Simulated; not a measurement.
# Sr4Fe2F2O6, r2SCAN: a self-consistent calculation at fixed positions

Program: an electronic-structure code (development build), plane waves with its own PAW datasets. The cell is strained, with displaced atoms. It was generated, and needn't be a real material.

## Input

Lengths are in Å, energies in eV and positions fractional. Keys for the starting density, mixing and convergence are left out.

```yaml
crystal:
  lattice:
    - [3.809542, -0.002869, 0.015713]
    - [-0.002869, 3.807425, -0.005191]
    - [0.053542, -0.017687, 12.998261]
  atoms:
    - { symbol: Sr, position: [0.236897, 0.240353, 0.112542] }
    - { symbol: Sr, position: [0.723328, 0.707373, 0.879243] }
    - { symbol: Sr, position: [0.264944, 0.257225, 0.37366] }
    - { symbol: Sr, position: [0.765431, 0.790226, 0.622203] }
    - { symbol: Fe, position: [0.744224, 0.764627, 0.272212] }
    - { symbol: Fe, position: [0.283279, 0.246214, 0.724595] }
    - { symbol: F, position: [0.729165, 0.7733, 0.072201] }
    - { symbol: F, position: [0.245732, 0.285686, 0.934191] }
    - { symbol: O, position: [0.234415, 0.734585, 0.241703] }
    - { symbol: O, position: [0.738772, 0.202077, 0.243867] }
    - { symbol: O, position: [0.782371, 0.239358, 0.749176] }
    - { symbol: O, position: [0.246375, 0.721891, 0.744273] }
    - { symbol: O, position: [0.747006, 0.720902, 0.421585] }
    - { symbol: O, position: [0.209574, 0.199827, 0.576897] }
kpoints:
  mp_grid: { grid: [5, 5, 2], shift: [0.5, 0.5, 0.5] }
magnetization:
  spin_polarized: false
scf:
  occupations: { method: fermi_dirac, width: 0.0132 }
  lower_state_search: "off"
hamiltonian:
  pseudopotentials: { kind: paw }
  xc: r2scan
basis:
  ecutwfc: 500
```

## Result

- Free energy: -28236.4392 eV per cell, -2016.8885 eV per atom (its zero depends on the PAW datasets)
- Energy extrapolated to zero smearing: -28236.4314 eV per cell
- Valence electrons: 122
- k-points at the start of the run: 25
- Spin: not polarised

Electrons near each atom are the smooth valence density's integral over a sphere (radii in Å: Sr 1.40, Fe 1.40, F 0.96, O 0.95). The spheres may overlap, only waves up to 11 Å⁻¹ are summed, and the values aren't ionic charges.

| Atom | Electrons |
|---|---|
| Sr 1 | 8.11 |
| Sr 2 | 8.09 |
| Sr 3 | 8.13 |
| Sr 4 | 8.22 |
| Fe 5 | 16.80 |
| Fe 6 | 16.61 |
| F 7 | 6.72 |
| F 8 | 6.74 |
| O 9 | 5.76 |
| O 10 | 5.82 |
| O 11 | 5.77 |
| O 12 | 5.78 |
| O 13 | 5.60 |
| O 14 | 5.62 |

Long-wave Fourier components of the smooth valence density, as its integral over the cell times exp(-iG·r), in electrons:

| h k l | d, Å | Re | Im |
|---|---|---|---|
| 0 0 1 | 12.998 | -1.85 | -0.15 |
| 0 0 2 | 6.499 | -34.0 | -2.34 |
| 0 0 3 | 4.333 | 14.3 | -0.21 |
| 1 0 0 | 3.809 | -1.73 | 0.21 |
| 0 1 0 | 3.807 | 2.13 | -0.01 |
| 1 0 1 | 3.664 | 17.0 | -0.59 |
| 0 1 -1 | 3.657 | -21.8 | 1.93 |
| 0 1 1 | 3.651 | 16.0 | -2.53 |
| 1 0 -1 | 3.648 | -19.9 | -0.08 |
| 1 0 2 | 3.298 | -4.50 | -2.95 |
| 0 1 -2 | 3.289 | 3.81 | 5.82 |
| 0 1 2 | 3.281 | -7.25 | -7.34 |
| 1 0 -2 | 3.275 | 8.19 | 1.03 |
| 0 0 4 | 3.249 | 12.8 | 1.76 |

This state isn't known to be the ground state.
